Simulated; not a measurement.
# Sb4V2O10, PBE: a self-consistent calculation at fixed positions

Program: an electronic-structure code (development build), plane waves with its own PAW datasets. The cell is strained, with displaced atoms. It was generated, and needn't be a real material.

## Input

Lengths are in Å, energies in eV and positions fractional. Keys for the starting density, mixing and convergence are left out.

```yaml
crystal:
  lattice:
    - [9.18505568, 2.44714216, 0.0030672]
    - [9.18437227, -2.44457688, 0.00710371]
    - [0.50104355, 0.0046842, -5.58980503]
  atoms:
    - { symbol: Sb, position: [0.88568963, 0.44454346, 0.83251332] }
    - { symbol: Sb, position: [0.54652172, 0.13356875, 0.65045995] }
    - { symbol: Sb, position: [0.11219807, 0.5711618, 0.16234782] }
    - { symbol: Sb, position: [0.42822294, 0.89348013, 0.346155] }
    - { symbol: V, position: [0.38597384, 0.63071494, 0.7291247] }
    - { symbol: V, position: [0.63824084, 0.35203428, 0.23755794] }
    - { symbol: O, position: [0.03347689, 0.97312298, 0.73852135] }
    - { symbol: O, position: [0.9250381, 0.0807682, 0.25429649] }
    - { symbol: O, position: [0.55979742, 0.58600796, 0.99397042] }
    - { symbol: O, position: [0.41242554, 0.44827056, 0.53334243] }
    - { symbol: O, position: [0.4283867, 0.42091293, 0.01316966] }
    - { symbol: O, position: [0.58498858, 0.55334776, 0.47731143] }
    - { symbol: O, position: [0.61005158, 0.79749213, 0.6351849] }
    - { symbol: O, position: [0.22826984, 0.35754579, 0.8425529] }
    - { symbol: O, position: [0.35019724, 0.23744097, 0.33522782] }
    - { symbol: O, position: [0.78509381, 0.62783386, 0.15009586] }
kpoints:
  mp_grid: { grid: [4, 4, 3], shift: [0.5, 0.5, 0.0] }
magnetization:
  spin_polarized: false
scf:
  occupations: { method: fermi_dirac }
  lower_state_search: "off"
hamiltonian:
  pseudopotentials: { kind: paw }
  xc: pbe
basis:
  ecutwfc: 420
```

## Result

- Free energy: -37435.8420 eV per cell, -2339.7401 eV per atom (its zero depends on the PAW datasets)
- Energy extrapolated to zero smearing: -37435.7387 eV per cell
- Valence electrons: 146
- k-points at the start of the run: 24
- Spin: not polarised

Electrons near each atom are the smooth valence density's integral over a sphere (radii in Å: Sb 1.40, V 1.40, O 0.95). The spheres may overlap, only waves up to 11 Å⁻¹ are summed, and the values aren't ionic charges.

| Atom | Electrons |
|---|---|
| Sb 1 | 13.07 |
| Sb 2 | 13.33 |
| Sb 3 | 13.31 |
| Sb 4 | 13.17 |
| V 5 | 13.35 |
| V 6 | 14.71 |
| O 7 | 5.59 |
| O 8 | 6.19 |
| O 9 | 5.66 |
| O 10 | 5.72 |
| O 11 | 5.70 |
| O 12 | 5.72 |
| O 13 | 5.73 |
| O 14 | 5.73 |
| O 15 | 5.74 |
| O 16 | 5.66 |

Long-wave Fourier components of the smooth valence density, as its integral over the cell times exp(-iG·r), in electrons:

| h k l | d, Å | Re | Im |
|---|---|---|---|
| 1 1 0 | 9.149 | 6.29 | -0.43 |
| 0 0 1 | 5.590 | -2.80 | -0.32 |
| 1 1 1 | 4.970 | 0.74 | 0.81 |
| 1 0 0 | 4.726 | -32.9 | -0.60 |
| 0 1 0 | 4.726 | -32.3 | -3.09 |
| 1 1 -1 | 4.592 | -2.47 | 1.20 |
| 2 2 0 | 4.574 | 7.47 | -0.35 |
| 2 1 0 | 3.816 | 10.9 | 3.26 |
| 1 2 0 | 3.816 | 14.2 | -2.80 |
| 2 2 1 | 3.705 | 0.18 | 0.67 |
| 1 0 1 | 3.653 | 24.8 | 0.30 |
| 0 1 1 | 3.647 | -23.1 | -1.28 |
| 0 1 -1 | 3.571 | -20.8 | 0.17 |
| 1 0 -1 | 3.566 | 20.2 | 3.25 |

This state isn't known to be the ground state.
